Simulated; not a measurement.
# RbZn4As3, LDA: a self-consistent calculation at fixed positions

Program: an electronic-structure code (development build), plane waves with its own PAW datasets. The cell is a known structure type with other elements put in, at an estimated volume, with no exact symmetry. It was generated, and needn't be a real material.

## Input

Lengths are in Å, energies in eV and positions fractional. Keys for the starting density, mixing and convergence are left out.

```yaml
crystal:
  lattice:
    - [4.21744399, -0.01717325, -0.00642033]
    - [-0.01717325, 4.20588942, 0.0313527]
    - [-0.01592668, 0.07776962, 10.55460662]
  atoms:
    - { symbol: Rb, position: [0.973375, 0.05225, 0.493035] }
    - { symbol: Zn, position: [0.978892, 0.539086, 0.15549] }
    - { symbol: Zn, position: [0.493451, 0.970031, 0.156084] }
    - { symbol: Zn, position: [0.011448, 0.47674, 0.845143] }
    - { symbol: Zn, position: [0.485656, 0.987199, 0.839704] }
    - { symbol: As, position: [0.514819, 0.477051, 0.262067] }
    - { symbol: As, position: [0.525311, 0.439394, 0.720017] }
    - { symbol: As, position: [0.976584, 0.971198, 0.988376] }
kpoints:
  mp_grid: { grid: [4, 4, 2], shift: [0.0, 0.5, 0.0] }
magnetization:
  spin_polarized: false
scf:
  occupations: { method: fermi_dirac }
  lower_state_search: "off"
hamiltonian:
  pseudopotentials: { kind: paw }
  xc: lda
basis:
  ecutwfc: 420
```

## Result

- Free energy: -30478.1946 eV per cell, -3809.7743 eV per atom (its zero depends on the PAW datasets)
- Energy extrapolated to zero smearing: -30478.1903 eV per cell
- Valence electrons: 102
- k-points at the start of the run: 16
- Spin: not polarised

Electrons near each atom are the smooth valence density's integral over a sphere (radii in Å: Rb 1.40, Zn 1.40, As 1.40). The spheres may overlap, only waves up to 11 Å⁻¹ are summed, and the values aren't ionic charges.

| Atom | Electrons |
|---|---|
| Rb 1 | 7.44 |
| Zn 2 | 11.42 |
| Zn 3 | 11.38 |
| Zn 4 | 11.34 |
| Zn 5 | 11.40 |
| As 6 | 14.33 |
| As 7 | 14.22 |
| As 8 | 14.22 |

Long-wave Fourier components of the smooth valence density, as its integral over the cell times exp(-iG·r), in electrons:

| h k l | d, Å | Re | Im |
|---|---|---|---|
| 0 0 1 | 10.554 | 28.0 | 0.66 |
| 0 0 2 | 5.277 | -21.7 | -0.56 |
| 1 0 0 | 4.217 | -6.54 | 5.11 |
| 0 1 0 | 4.205 | -5.77 | -2.39 |
| 0 1 1 | 3.927 | 15.4 | 8.38 |
| 1 0 -1 | 3.920 | 8.34 | -0.77 |
| 1 0 1 | 3.912 | 10.7 | 0.81 |
| 0 1 -1 | 3.887 | 2.78 | 5.12 |
| 0 0 3 | 3.518 | -21.3 | 2.58 |
| 0 1 2 | 3.313 | 36.7 | 8.09 |
| 1 0 -2 | 3.299 | 33.8 | -4.49 |
| 1 0 2 | 3.290 | 38.2 | 4.53 |
| 0 1 -2 | 3.265 | 30.9 | 0.68 |
| 1 -1 0 | 2.990 | -0.50 | -6.11 |

This state isn't known to be the ground state.
